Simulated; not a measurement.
# Ge2, a composed functional: a self-consistent calculation at fixed positions

Program: an electronic-structure code (development build), plane waves with its own PAW datasets. The cell is a known structure type with other elements put in, at an estimated volume. It was generated, and needn't be a real material.

## Input

Lengths are in Å, energies in eV and positions fractional. Keys for the starting density, mixing and convergence are left out.

```yaml
crystal:
  lattice:
    - [-0.00457332, 3.6286513, 0.00401289]
    - [3.61841778, -0.00457332, 0.00150546]
    - [1.80574044, 1.80888922, -2.86012705]
  atoms:
    - { symbol: Ge, position: [0.454329, 0.425141, 0.158725] }
    - { symbol: Ge, position: [0.94622, 0.996432, 0.997431] }
kpoints:
  mp_grid: { grid: [6, 6, 6], shift: [0.0, 0.5, 0.5] }
magnetization:
  spin_polarized: false
scf:
  occupations: { method: fermi_dirac }
  lower_state_search: "off"
hamiltonian:
  pseudopotentials: { kind: paw }
  xc: { exchange: rpbe, correlation: lyp }
basis:
  ecutwfc: 420
```

## Result

- Free energy: -8600.2460 eV per cell, -4300.1230 eV per atom (its zero depends on the PAW datasets)
- Energy extrapolated to zero smearing: -8600.2288 eV per cell
- Valence electrons: 28
- k-points at the start of the run: 108
- Spin: not polarised

Electrons near each atom are the smooth valence density's integral over a sphere (radii in Å: Ge 1.40). The spheres may overlap, only waves up to 11 Å⁻¹ are summed, and the values aren't ionic charges.

| Atom | Electrons |
|---|---|
| Ge 1 | 13.06 |
| Ge 2 | 13.06 |

Long-wave Fourier components of the smooth valence density, as its integral over the cell times exp(-iG·r), in electrons:

| h k l | d, Å | Re | Im |
|---|---|---|---|
| 1 0 0 | 3.068 | -0.15 | 0.48 |
| 1 0 1 | 3.062 | 1.77 | 9.83 |
| 0 1 0 | 3.060 | 1.06 | -4.23 |
| 0 1 1 | 3.058 | 1.33 | 5.32 |
| 0 0 1 | 2.863 | 14.5 | -7.76 |
| 1 -1 0 | 2.566 | 17.0 | 1.12 |
| 1 1 1 | 2.559 | 16.7 | 1.14 |
| 1 -1 -1 | 1.911 | 11.5 | 7.13 |
| 1 1 0 | 1.910 | 11.6 | 7.25 |
| 1 -1 1 | 1.910 | 9.30 | -4.20 |
| 1 1 2 | 1.906 | 8.76 | -3.94 |
| 2 0 1 | 1.814 | 11.3 | 1.52 |
| 0 2 1 | 1.809 | 13.3 | 0.03 |
| 1 0 -1 | 1.691 | 4.09 | -3.95 |

This state isn't known to be the ground state.
